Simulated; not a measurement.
# YRh3P, r2SCAN: a self-consistent calculation at fixed positions

Program: an electronic-structure code (development build), plane waves with its own PAW datasets. The cell is a known structure type with other elements put in, at an estimated volume. It was generated, and needn't be a real material.

## Input

Lengths are in Å, energies in eV and positions fractional. Keys for the starting density, mixing and convergence are left out.

```yaml
crystal:
  lattice:
    - [4.332567, 0.0, 0.0]
    - [0.0, 4.332567, 0.0]
    - [0.0, 0.0, 4.332567]
  atoms:
    - { symbol: "Y", position: [0.0, 0.0, 0.0] }
    - { symbol: Rh, position: [0.0, 0.5, 0.5] }
    - { symbol: Rh, position: [0.5, 0.0, 0.5] }
    - { symbol: Rh, position: [0.5, 0.5, 0.0] }
    - { symbol: P, position: [0.5, 0.5, 0.5] }
kpoints:
  mp_grid: { grid: [4, 4, 4], shift: [0.0, 0.0, 0.0] }
magnetization:
  spin_polarized: false
scf:
  occupations: { method: methfessel_paxton, width: 0.0166 }
  lower_state_search: "off"
hamiltonian:
  pseudopotentials: { kind: paw }
  xc: r2scan
basis:
  ecutwfc: 500
```

## Result

- Free energy: -23868.2770 eV per cell, -4773.6554 eV per atom (its zero depends on the PAW datasets)
- Energy extrapolated to zero smearing: -23868.2768 eV per cell
- Valence electrons: 67
- k-points at the start of the run: 10
- Spin: not polarised

Electrons near each atom are the smooth valence density's integral over a sphere (radii in Å: Y 1.40, Rh 1.40, P 1.39). The spheres may overlap, only waves up to 11 Å⁻¹ are summed, and the values aren't ionic charges.

| Atom | Electrons |
|---|---|
| Y 1 | 8.79 |
| Rh 2 | 16.66 |
| Rh 3 | 16.66 |
| Rh 4 | 16.66 |
| P 5 | 6.55 |

Long-wave Fourier components of the smooth valence density, as its integral over the cell times exp(-iG·r), in electrons:

| h k l | d, Å | Re | Im |
|---|---|---|---|
| 0 0 1 | 4.333 | -9.23 | 0.00 |
| 0 1 0 | 4.333 | -9.23 | 0.00 |
| 1 0 0 | 4.333 | -9.23 | 0.00 |
| 0 1 1 | 3.064 | -3.85 | 0.00 |
| 0 1 -1 | 3.064 | -3.85 | 0.00 |
| 1 0 1 | 3.064 | -3.85 | 0.00 |
| 1 0 -1 | 3.064 | -3.85 | 0.00 |
| 1 1 0 | 3.064 | -3.85 | 0.00 |
| 1 -1 0 | 3.064 | -3.85 | 0.00 |
| 1 1 1 | 2.501 | 29.9 | 0.00 |
| 1 1 -1 | 2.501 | 29.9 | 0.00 |
| 1 -1 1 | 2.501 | 29.9 | 0.00 |
| 1 -1 -1 | 2.501 | 29.9 | 0.00 |
| 0 0 2 | 2.166 | 26.4 | 0.00 |

This state isn't known to be the ground state.
